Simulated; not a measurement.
# S4K2Fe2, r2SCAN0: a self-consistent calculation at fixed positions

Program: an electronic-structure code (development build), plane waves with its own PAW datasets. The cell is a known structure type with other elements put in, at an estimated volume. It was generated, and needn't be a real material.

## Input

Lengths are in Å, energies in eV and positions fractional. Keys for the starting density, mixing and convergence are left out.

```yaml
crystal:
  lattice:
    - [0.0, 0.0, 5.282894]
    - [6.949638, 0.0, 0.0]
    - [3.474819, 5.809234, -2.641447]
  atoms:
    - { symbol: S, position: [0.0, 0.244, 0.0] }
    - { symbol: S, position: [0.0, 0.756, 0.0] }
    - { symbol: K, position: [0.329, 0.671, 0.658] }
    - { symbol: K, position: [0.671, 0.329, 0.342] }
    - { symbol: Fe, position: [0.242, 0.0, 0.0] }
    - { symbol: Fe, position: [0.758, 0.0, 0.0] }
    - { symbol: S, position: [0.651, 0.849, 0.302] }
    - { symbol: S, position: [0.349, 0.151, 0.698] }
kpoints:
  mp_grid: { grid: [2, 2, 2], shift: [0, 0, 0] }
magnetization:
  spin_polarized: false
scf:
  occupations: { method: cold, width: 0.0799 }
hamiltonian:
  pseudopotentials: { kind: paw }
  xc: r2scan0
basis:
  ecutwfc: 500
```

## Result

The hybrid ran on the mesh above. Its free energy and density were then corrected to a 4×3×3 mesh, by adding the change that an r2SCAN run showed between the two meshes.

- Free energy: -15676.2773 eV per cell, -1959.5347 eV per atom (its zero depends on the PAW datasets)
- Valence electrons: 74
- k-points at the start of the run: 5
- Spin: not polarised

Electrons near each atom are the smooth valence density's integral over a sphere (radii in Å: S 1.32, K 1.40, Fe 1.40). The spheres may overlap, only waves up to 11 Å⁻¹ are summed, and the values aren't ionic charges.

| Atom | Electrons |
|---|---|
| S 1 | 5.47 |
| S 2 | 5.47 |
| K 3 | 7.79 |
| K 4 | 7.79 |
| Fe 5 | 16.33 |
| Fe 6 | 16.33 |
| S 7 | 5.37 |
| S 8 | 5.37 |

Long-wave Fourier components of the smooth valence density, as the integral over the cell of the density times exp(-iG·r), in electrons:

| h k l | d, Å | Re | Im |
|---|---|---|---|
| 0 1 0 | 5.964 | 28.1 | 0.00 |
| 0 1 1 | 5.964 | 28.1 | 0.00 |
| 0 0 1 | 5.809 | 27.4 | 0.00 |
| 1 0 0 | 4.809 | -1.33 | 0.00 |
| 1 0 -1 | 4.809 | -1.33 | 0.00 |
| 1 1 0 | 4.206 | 6.31 | 0.00 |
| 1 -1 -1 | 4.206 | 6.31 | 0.00 |
| 0 2 1 | 3.475 | 35.7 | 0.00 |
| 1 1 1 | 3.407 | -2.58 | 0.00 |
| 1 1 -1 | 3.407 | -2.58 | 0.00 |
| 1 -1 0 | 3.407 | -2.58 | 0.00 |
| 1 -1 -2 | 3.407 | -2.58 | 0.00 |
| 0 1 2 | 3.383 | 29.5 | 0.00 |
| 0 1 -1 | 3.383 | 29.5 | 0.00 |

This state isn't known to be the ground state. Spin polarisation was switched off, and a magnetic state may lie much lower.
